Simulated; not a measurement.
# W8Hf4, PBE: a self-consistent calculation at fixed positions

Program: an electronic-structure code (development build), plane waves with its own PAW datasets. The cell is disordered. It was generated, and needn't be a real material.

## Input

Lengths are in Å, energies in eV and positions fractional. Keys for the starting density, mixing and convergence are left out.

```yaml
crystal:
  lattice:
    - [5.868927, -0.582448, -0.117162]
    - [-0.10543, 6.317495, 0.239477]
    - [1.290509, -0.349334, 6.184887]
  atoms:
    - { symbol: W, position: [0.1538, 0.336819, 0.517215] }
    - { symbol: W, position: [0.423118, 0.216269, 0.15777] }
    - { symbol: W, position: [0.753699, 0.542118, 0.026231] }
    - { symbol: W, position: [0.373221, 0.038729, 0.645291] }
    - { symbol: W, position: [0.027643, 0.911462, 0.969525] }
    - { symbol: W, position: [0.143713, 0.510281, 0.147768] }
    - { symbol: W, position: [0.437277, 0.436738, 0.787912] }
    - { symbol: W, position: [0.077801, 0.743033, 0.505477] }
    - { symbol: Hf, position: [0.730017, 0.356166, 0.414126] }
    - { symbol: Hf, position: [0.771535, 0.172486, 0.8003] }
    - { symbol: Hf, position: [0.467246, 0.827852, 0.980355] }
    - { symbol: Hf, position: [0.727269, 0.902131, 0.354515] }
kpoints:
  mp_grid: { grid: [3, 3, 3], shift: [0.0, 0.0, 0.0] }
magnetization:
  spin_polarized: false
scf:
  occupations: { method: fermi_dirac }
  lower_state_search: "off"
hamiltonian:
  pseudopotentials: { kind: paw }
  xc: pbe
basis:
  ecutwfc: 420
```

## Result

- Free energy: -145949.9894 eV per cell, -12162.4991 eV per atom (its zero depends on the PAW datasets)
- Energy extrapolated to zero smearing: -145949.7704 eV per cell
- Valence electrons: 216
- k-points at the start of the run: 14
- Spin: not polarised

Electrons near each atom are the smooth valence density's integral over a sphere (radii in Å: W 1.40, Hf 1.40). The spheres may overlap, only waves up to 11 Å⁻¹ are summed, and the values aren't ionic charges.

| Atom | Electrons |
|---|---|
| W 1 | 12.78 |
| W 2 | 12.69 |
| W 3 | 12.80 |
| W 4 | 12.80 |
| W 5 | 12.54 |
| W 6 | 12.79 |
| W 7 | 12.81 |
| W 8 | 12.35 |
| Hf 9 | 24.46 |
| Hf 10 | 24.51 |
| Hf 11 | 24.55 |
| Hf 12 | 24.15 |

Long-wave Fourier components of the smooth valence density, as its integral over the cell times exp(-iG·r), in electrons:

| h k l | d, Å | Re | Im |
|---|---|---|---|
| 0 1 0 | 6.280 | 9.62 | -12.2 |
| 0 0 1 | 6.214 | 5.04 | -1.91 |
| 1 0 0 | 5.755 | -19.0 | 30.9 |
| 1 0 1 | 4.683 | -9.31 | -16.9 |
| 1 -1 0 | 4.506 | -26.3 | 4.94 |
| 0 1 1 | 4.418 | 19.6 | 33.1 |
| 0 1 -1 | 4.416 | -9.68 | 10.0 |
| 1 1 0 | 4.021 | 4.62 | 11.4 |
| 1 -1 1 | 3.933 | -1.24 | 1.21 |
| 1 0 -1 | 3.875 | -27.8 | -5.83 |
| 1 1 1 | 3.598 | 13.4 | 12.0 |
| 1 -1 -1 | 3.417 | 3.54 | 16.3 |
| 1 1 -1 | 3.190 | -3.97 | -41.7 |
| 0 2 0 | 3.140 | -6.65 | 41.4 |

This state isn't known to be the ground state.
